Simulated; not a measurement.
# GdCu, PBE: a self-consistent calculation at fixed positions

Program: an electronic-structure code (development build), plane waves with its own PAW datasets. The cell matches entry 2310294 of the Crystallography Open Database, at 1.009 times its volume per atom.

## Input

Lengths are in Å, energies in eV and positions fractional. Keys for the starting density, mixing and convergence are left out.

```yaml
crystal:
  lattice:
    - [3.5121991, 0.0, 0.0]
    - [0.0, 3.5121991, 0.0]
    - [0.0, 0.0, 3.5121991]
  atoms:
    - { symbol: Gd, position: [0.5, 0.5, 0.5] }
    - { symbol: Cu, position: [0.0, 0.0, 0.0] }
kpoints:
  mp_grid: { grid: [5, 5, 5], shift: [0.5, 0.5, 0.5] }
magnetization:
  spin_polarized: true
scf:
  occupations: { method: fermi_dirac }
hamiltonian:
  pseudopotentials: { kind: paw }
  xc: pbe
basis:
  ecutwfc: 420
```

## Result

- Free energy: -15957.8445 eV per cell, -7978.9222 eV per atom (its zero depends on the PAW datasets)
- Energy extrapolated to zero smearing: -15957.8113 eV per cell
- Valence electrons: 37
- k-points at the start of the run: 10
- Spin: collinear
- Total spin moment of the cell: about 7.2 μB

Electrons near each atom are the smooth valence density's integral over a sphere (radii in Å: Gd 1.40, Cu 1.40). The spheres may overlap, only waves up to 11 Å⁻¹ are summed, and the values aren't ionic charges. The spin moments are the program's own, from other spheres that don't overlap.

| Atom | Electrons | Spin moment, μB |
|---|---|---|
| Gd 1 | 15.67 | 6.99 |
| Cu 2 | 18.40 | 0.04 |

Long-wave Fourier components of the smooth valence density, as its integral over the cell times exp(-iG·r), in electrons:

| h k l | d, Å | Re | Im |
|---|---|---|---|
| 0 0 1 | 3.512 | 3.82 | 0.00 |
| 0 1 0 | 3.512 | 3.82 | 0.00 |
| 1 0 0 | 3.512 | 3.82 | 0.00 |
| 0 1 1 | 2.483 | 21.8 | 0.00 |
| 0 1 -1 | 2.483 | 21.8 | 0.00 |
| 1 0 1 | 2.483 | 21.8 | 0.00 |
| 1 0 -1 | 2.483 | 21.8 | 0.00 |
| 1 1 0 | 2.483 | 21.8 | 0.00 |
| 1 -1 0 | 2.483 | 21.8 | 0.00 |
| 1 1 1 | 2.028 | 4.68 | 0.00 |
| 1 1 -1 | 2.028 | 4.68 | 0.00 |
| 1 -1 1 | 2.028 | 4.68 | 0.00 |
| 1 -1 -1 | 2.028 | 4.68 | 0.00 |
| 0 0 2 | 1.756 | 15.3 | 0.00 |

This state isn't known to be the ground state.
